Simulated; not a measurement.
# P2Ag2K4, PBE: a self-consistent calculation at fixed positions

Program: an electronic-structure code (development build), plane waves with its own PAW datasets. The cell matches entry 8103396 of the Crystallography Open Database, at 1.009 times its volume per atom.

## Input

Lengths are in Å, energies in eV and positions fractional. Keys for the starting density, mixing and convergence are left out.

```yaml
crystal:
  lattice:
    - [4.921377, 3.858665, 0.0]
    - [4.921377, -3.858665, 0.0]
    - [0.0, 0.0, -5.982084]
  atoms:
    - { symbol: P, position: [0.24794, 0.75206, 0.75] }
    - { symbol: P, position: [0.75206, 0.24794, 0.25] }
    - { symbol: Ag, position: [0.5, 0.5, 0.0] }
    - { symbol: Ag, position: [0.5, 0.5, 0.5] }
    - { symbol: K, position: [0.69043, 0.96835, 0.75] }
    - { symbol: K, position: [0.30957, 0.03165, 0.25] }
    - { symbol: K, position: [0.96835, 0.69043, 0.25] }
    - { symbol: K, position: [0.03165, 0.30957, 0.75] }
kpoints:
  mp_grid: { grid: [3, 3, 3], shift: [0.5, 0.5, 0.5] }
magnetization:
  spin_polarized: false
scf:
  occupations: { method: fermi_dirac }
  lower_state_search: "off"
hamiltonian:
  pseudopotentials: { kind: paw }
  xc: pbe
basis:
  ecutwfc: 420
```

## Result

- Free energy: -22846.5525 eV per cell, -2855.8191 eV per atom (its zero depends on the PAW datasets)
- Energy extrapolated to zero smearing: -22846.5524 eV per cell
- Valence electrons: 84
- k-points at the start of the run: 8
- Spin: not polarised

Electrons near each atom are the smooth valence density's integral over a sphere (radii in Å: P 1.39, Ag 1.40, K 1.40). The spheres may overlap, only waves up to 11 Å⁻¹ are summed, and the values aren't ionic charges.

| Atom | Electrons |
|---|---|
| P 1 | 4.44 |
| P 2 | 4.44 |
| Ag 3 | 18.14 |
| Ag 4 | 18.14 |
| K 5 | 7.85 |
| K 6 | 7.85 |
| K 7 | 7.85 |
| K 8 | 7.85 |

Long-wave Fourier components of the smooth valence density, as its integral over the cell times exp(-iG·r), in electrons:

| h k l | d, Å | Re | Im |
|---|---|---|---|
| 0 1 0 | 6.073 | -24.8 | 0.00 |
| 1 0 0 | 6.073 | -24.8 | 0.00 |
| 1 1 0 | 4.921 | 24.7 | 0.00 |
| 0 1 1 | 4.262 | 3.00 | 0.00 |
| 0 1 -1 | 4.262 | -3.00 | 0.00 |
| 1 0 1 | 4.262 | -3.00 | 0.00 |
| 1 0 -1 | 4.262 | 3.00 | 0.00 |
| 1 -1 0 | 3.859 | 19.2 | 0.00 |
| 1 -1 1 | 3.243 | -21.0 | 0.00 |
| 1 -1 -1 | 3.243 | 21.0 | 0.00 |
| 0 2 0 | 3.037 | 23.8 | 0.00 |
| 2 0 0 | 3.037 | 23.8 | 0.00 |
| 1 2 0 | 3.019 | -38.2 | 0.00 |
| 2 1 0 | 3.019 | -38.2 | 0.00 |

This state isn't known to be the ground state.
